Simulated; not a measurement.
# RbPbF3, r2SCAN: a self-consistent calculation at fixed positions

Program: an electronic-structure code (development build), plane waves with its own PAW datasets. The cell is a known structure type with other elements put in, at an estimated volume. It was generated, and needn't be a real material.

## Input

Lengths are in Å, energies in eV and positions fractional. Keys for the starting density, mixing and convergence are left out.

```yaml
crystal:
  lattice:
    - [4.578941, 0.0, 0.0]
    - [0.0, 4.578941, 0.0]
    - [0.0, 0.0, 4.578941]
  atoms:
    - { symbol: Rb, position: [0.0, 0.0, 0.0] }
    - { symbol: Pb, position: [0.5, 0.5, 0.5] }
    - { symbol: F, position: [0.0, 0.5, 0.5] }
    - { symbol: F, position: [0.5, 0.0, 0.5] }
    - { symbol: F, position: [0.5, 0.5, 0.0] }
kpoints:
  mp_grid: { grid: [4, 4, 4], shift: [0.0, 0.0, 0.0] }
magnetization:
  spin_polarized: false
scf:
  occupations: { method: fermi_dirac }
  lower_state_search: "off"
hamiltonian:
  pseudopotentials: { kind: paw }
  xc: r2scan
basis:
  ecutwfc: 500
```

## Result

- Free energy: -17632.2527 eV per cell, -3526.4505 eV per atom (its zero depends on the PAW datasets)
- Energy extrapolated to zero smearing: -17632.2527 eV per cell
- Valence electrons: 44
- k-points at the start of the run: 10
- Spin: not polarised

Electrons near each atom are the smooth valence density's integral over a sphere (radii in Å: Rb 1.40, Pb 1.40, F 0.96). The spheres may overlap, only waves up to 11 Å⁻¹ are summed, and the values aren't ionic charges.

| Atom | Electrons |
|---|---|
| Rb 1 | 7.44 |
| Pb 2 | 12.01 |
| F 3 | 6.74 |
| F 4 | 6.74 |
| F 5 | 6.74 |

Long-wave Fourier components of the smooth valence density, as its integral over the cell times exp(-iG·r), in electrons:

| h k l | d, Å | Re | Im |
|---|---|---|---|
| 0 0 1 | 4.579 | -10.6 | 0.00 |
| 0 1 0 | 4.579 | -10.6 | 0.00 |
| 1 0 0 | 4.579 | -10.6 | 0.00 |
| 0 1 1 | 3.238 | 6.85 | 0.00 |
| 0 1 -1 | 3.238 | 6.85 | 0.00 |
| 1 0 1 | 3.238 | 6.85 | 0.00 |
| 1 0 -1 | 3.238 | 6.85 | 0.00 |
| 1 1 0 | 3.238 | 6.85 | 0.00 |
| 1 -1 0 | 3.238 | 6.85 | 0.00 |
| 1 1 1 | 2.644 | 12.3 | 0.00 |
| 1 1 -1 | 2.644 | 12.3 | 0.00 |
| 1 -1 1 | 2.644 | 12.3 | 0.00 |
| 1 -1 -1 | 2.644 | 12.3 | 0.00 |
| 0 0 2 | 2.289 | 21.8 | 0.00 |

This state isn't known to be the ground state.
